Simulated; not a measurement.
# I2Sb2Se4Ti2, PBE: a self-consistent calculation at fixed positions

Program: an electronic-structure code (development build), plane waves with its own PAW datasets. The cell is a known structure type with other elements put in, at an estimated volume. It was generated, and needn't be a real material.

## Input

Lengths are in Å, energies in eV and positions fractional. Keys for the starting density, mixing and convergence are left out.

```yaml
crystal:
  lattice:
    - [0.0, 4.08913, 0.0]
    - [6.747333, -2.044565, 0.0]
    - [0.226924, 0.0, -10.235763]
  atoms:
    - { symbol: I, position: [0.36336, 0.72672, 0.9229] }
    - { symbol: I, position: [0.63664, 0.27328, 0.0771] }
    - { symbol: Sb, position: [0.29385, 0.5877, 0.31524] }
    - { symbol: Sb, position: [0.70615, 0.4123, 0.68476] }
    - { symbol: Se, position: [0.07442, 0.14884, 0.74199] }
    - { symbol: Se, position: [0.92558, 0.85116, 0.25801] }
    - { symbol: Se, position: [0.3611, 0.7222, 0.55477] }
    - { symbol: Se, position: [0.6389, 0.2778, 0.44523] }
    - { symbol: Ti, position: [0.0, 0.0, 0.5] }
    - { symbol: Ti, position: [0.0, 0.0, 0.0] }
kpoints:
  mp_grid: { grid: [5, 3, 2], shift: [0.5, 0.0, 0.0] }
magnetization:
  spin_polarized: true
  magnetic_field: -182.92
scf:
  occupations: { method: fermi_dirac }
hamiltonian:
  pseudopotentials: { kind: paw }
  xc: pbe
basis:
  ecutwfc: 420
```

## Result

- Free energy: -54875.5434 eV per cell, -5487.5543 eV per atom (its zero depends on the PAW datasets)
- Energy extrapolated to zero smearing: -54875.4228 eV per cell
- Valence electrons: 152
- k-points at the start of the run: 16
- Spin: collinear
- Total spin moment of the cell: about -4.0 μB

Electrons near each atom are the smooth valence density's integral over a sphere (radii in Å: I 1.40, Sb 1.40, Se 1.40, Ti 1.40). The spheres may overlap, only waves up to 11 Å⁻¹ are summed, and the values aren't ionic charges. The spin moments are the program's own, from other spheres that don't overlap.

| Atom | Electrons | Spin moment, μB |
|---|---|---|
| I 1 | 15.13 | 0.01 |
| I 2 | 15.13 | 0.01 |
| Sb 3 | 12.92 | -0.09 |
| Sb 4 | 12.92 | -0.09 |
| Se 5 | 15.00 | 0.03 |
| Se 6 | 15.00 | 0.03 |
| Se 7 | 14.99 | 0.03 |
| Se 8 | 14.99 | 0.03 |
| Ti 9 | 10.63 | -1.38 |
| Ti 10 | 10.64 | -1.44 |

Long-wave Fourier components of the smooth valence density, as its integral over the cell times exp(-iG·r), in electrons:

| h k l | d, Å | Re | Im |
|---|---|---|---|
| 0 0 1 | 10.236 | -13.2 | 0.00 |
| 0 1 0 | 6.746 | 6.75 | 0.00 |
| 0 1 1 | 5.691 | 20.5 | 0.00 |
| 0 1 -1 | 5.576 | -3.47 | 0.00 |
| 0 0 2 | 5.118 | 12.8 | 0.00 |
| 0 1 2 | 4.122 | -5.20 | 0.00 |
| 0 1 -2 | 4.034 | 24.3 | 0.00 |
| 1 0 0 | 3.913 | 1.84 | 0.00 |
| 1 -1 0 | 3.913 | 1.84 | 0.00 |
| 1 0 1 | 3.663 | 9.80 | 0.00 |
| 1 -1 -1 | 3.663 | 9.80 | 0.00 |
| 1 0 -1 | 3.647 | -5.42 | 0.00 |
| 1 -1 1 | 3.647 | -5.42 | 0.00 |
| 0 0 3 | 3.412 | 12.4 | 0.00 |

This state isn't known to be the ground state.
